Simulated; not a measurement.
# YbBi2Mg2, a composed functional: a self-consistent calculation at fixed positions

Program: an electronic-structure code (development build), plane waves with its own PAW datasets. The cell is strained, with displaced atoms. It was generated, and needn't be a real material.

## Input

Lengths are in Å, energies in eV and positions fractional. Keys for the starting density, mixing and convergence are left out.

```yaml
crystal:
  lattice:
    - [2.414181, 4.181565, 0.00087]
    - [-2.413861, 4.18138, 0.000642]
    - [0.000368, 0.001412, 7.81088]
  atoms:
    - { symbol: Yb, position: [0.004514, 0.994458, 0.992174] }
    - { symbol: Bi, position: [0.667188, 0.666904, 0.23936] }
    - { symbol: Bi, position: [0.343188, 0.304754, 0.774082] }
    - { symbol: Mg, position: [0.68784, 0.673053, 0.62668] }
    - { symbol: Mg, position: [0.344784, 0.314078, 0.383943] }
kpoints:
  mp_grid: { grid: [4, 4, 3], shift: [0.0, 0.0, 0.0] }
magnetization:
  spin_polarized: false
scf:
  occupations: { method: fermi_dirac }
  lower_state_search: "off"
hamiltonian:
  pseudopotentials: { kind: paw }
  xc: { exchange: { rpbe: 0.16, rpw86: 0.84 }, correlation: lda }
basis:
  ecutwfc: 420
```

## Result

- Free energy: -42967.8652 eV per cell, -8593.5730 eV per atom (its zero depends on the PAW datasets)
- Energy extrapolated to zero smearing: -42967.8363 eV per cell
- Valence electrons: 74
- k-points at the start of the run: 26
- Spin: not polarised

Electrons near each atom are the smooth valence density's integral over a sphere (radii in Å: Yb 1.40, Bi 1.40, Mg 1.40). The spheres may overlap, only waves up to 11 Å⁻¹ are summed, and the values aren't ionic charges.

| Atom | Electrons |
|---|---|
| Yb 1 | 22.01 |
| Bi 2 | 13.06 |
| Bi 3 | 13.09 |
| Mg 4 | 8.84 |
| Mg 5 | 8.83 |

Long-wave Fourier components of the smooth valence density, as its integral over the cell times exp(-iG·r), in electrons:

| h k l | d, Å | Re | Im |
|---|---|---|---|
| 0 0 1 | 7.811 | 11.8 | 1.40 |
| 1 1 0 | 4.181 | -2.06 | 0.04 |
| 1 0 0 | 4.181 | 0.45 | 0.59 |
| 0 1 0 | 4.181 | 3.42 | -0.41 |
| 0 0 2 | 3.905 | -0.43 | 3.49 |
| 1 1 1 | 3.687 | 16.1 | -0.67 |
| 1 0 1 | 3.687 | 29.5 | -0.21 |
| 0 1 1 | 3.686 | 30.1 | 2.28 |
| 0 1 -1 | 3.686 | 14.4 | -1.62 |
| 1 0 -1 | 3.686 | 15.3 | -2.60 |
| 1 1 -1 | 3.686 | 31.2 | 0.75 |
| 1 1 2 | 2.855 | 9.90 | 3.02 |
| 1 0 2 | 2.854 | 38.0 | -2.08 |
| 0 1 2 | 2.854 | 37.2 | 1.87 |

This state isn't known to be the ground state.
